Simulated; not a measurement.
# AuOK3, r2SCAN: a self-consistent calculation at fixed positions

Program: an electronic-structure code (development build), plane waves with its own PAW datasets. The cell is disordered. It was generated, and needn't be a real material.

## Input

Lengths are in Å, energies in eV and positions fractional. Keys for the starting density, mixing and convergence are left out.

```yaml
crystal:
  lattice:
    - [5.677108, -0.60453, 1.626455]
    - [-0.881378, 5.319262, 0.263102]
    - [0.336621, 0.11794, 5.542702]
  atoms:
    - { symbol: Au, position: [0.082738, 0.627624, 0.113093] }
    - { symbol: O, position: [0.514941, 0.53609, 0.081031] }
    - { symbol: K, position: [0.63621, 0.371449, 0.61892] }
    - { symbol: K, position: [0.161638, 0.111955, 0.40806] }
    - { symbol: K, position: [0.761443, 0.023365, 0.077428] }
kpoints:
  mp_grid: { grid: [4, 4, 4], shift: [0.0, 0.5, 0.0] }
magnetization:
  spin_polarized: false
scf:
  occupations: { method: cold, width: 0.1372 }
  lower_state_search: "off"
hamiltonian:
  pseudopotentials: { kind: paw }
  xc: r2scan
basis:
  ecutwfc: 500
```

## Result

- Free energy: -18358.1606 eV per cell, -3671.6321 eV per atom (its zero depends on the PAW datasets)
- Energy extrapolated to zero smearing: -18358.1599 eV per cell
- Valence electrons: 52
- k-points at the start of the run: 32
- Spin: not polarised

Electrons near each atom are the smooth valence density's integral over a sphere (radii in Å: Au 1.40, O 0.95, K 1.40). The spheres may overlap, only waves up to 11 Å⁻¹ are summed, and the values aren't ionic charges.

| Atom | Electrons |
|---|---|
| Au 1 | 17.77 |
| O 2 | 5.43 |
| K 3 | 7.85 |
| K 4 | 7.85 |
| K 5 | 7.85 |

Long-wave Fourier components of the smooth valence density, as the integral over the cell of the density times exp(-iG·r), in electrons:

| h k l | d, Å | Re | Im |
|---|---|---|---|
| 1 0 0 | 5.383 | 8.02 | -1.08 |
| 0 0 1 | 5.183 | 12.7 | -15.9 |
| 0 1 0 | 5.175 | -9.65 | 2.45 |
| 1 0 1 | 4.648 | -2.18 | -9.59 |
| 1 -1 0 | 4.392 | -3.83 | -5.71 |
| 0 1 1 | 3.978 | 0.29 | 15.5 |
| 1 -1 1 | 3.652 | -6.61 | 11.4 |
| 0 1 -1 | 3.411 | -13.9 | 12.5 |
| 1 1 0 | 3.299 | 7.33 | 10.5 |
| 1 1 1 | 3.292 | 6.35 | 20.8 |
| 1 0 -1 | 3.208 | 11.0 | 10.3 |
| 1 -1 -1 | 3.114 | -12.0 | 5.16 |
| 2 0 1 | 2.836 | 0.74 | -3.18 |
| 1 0 2 | 2.747 | 6.11 | -0.05 |

This state isn't known to be the ground state.
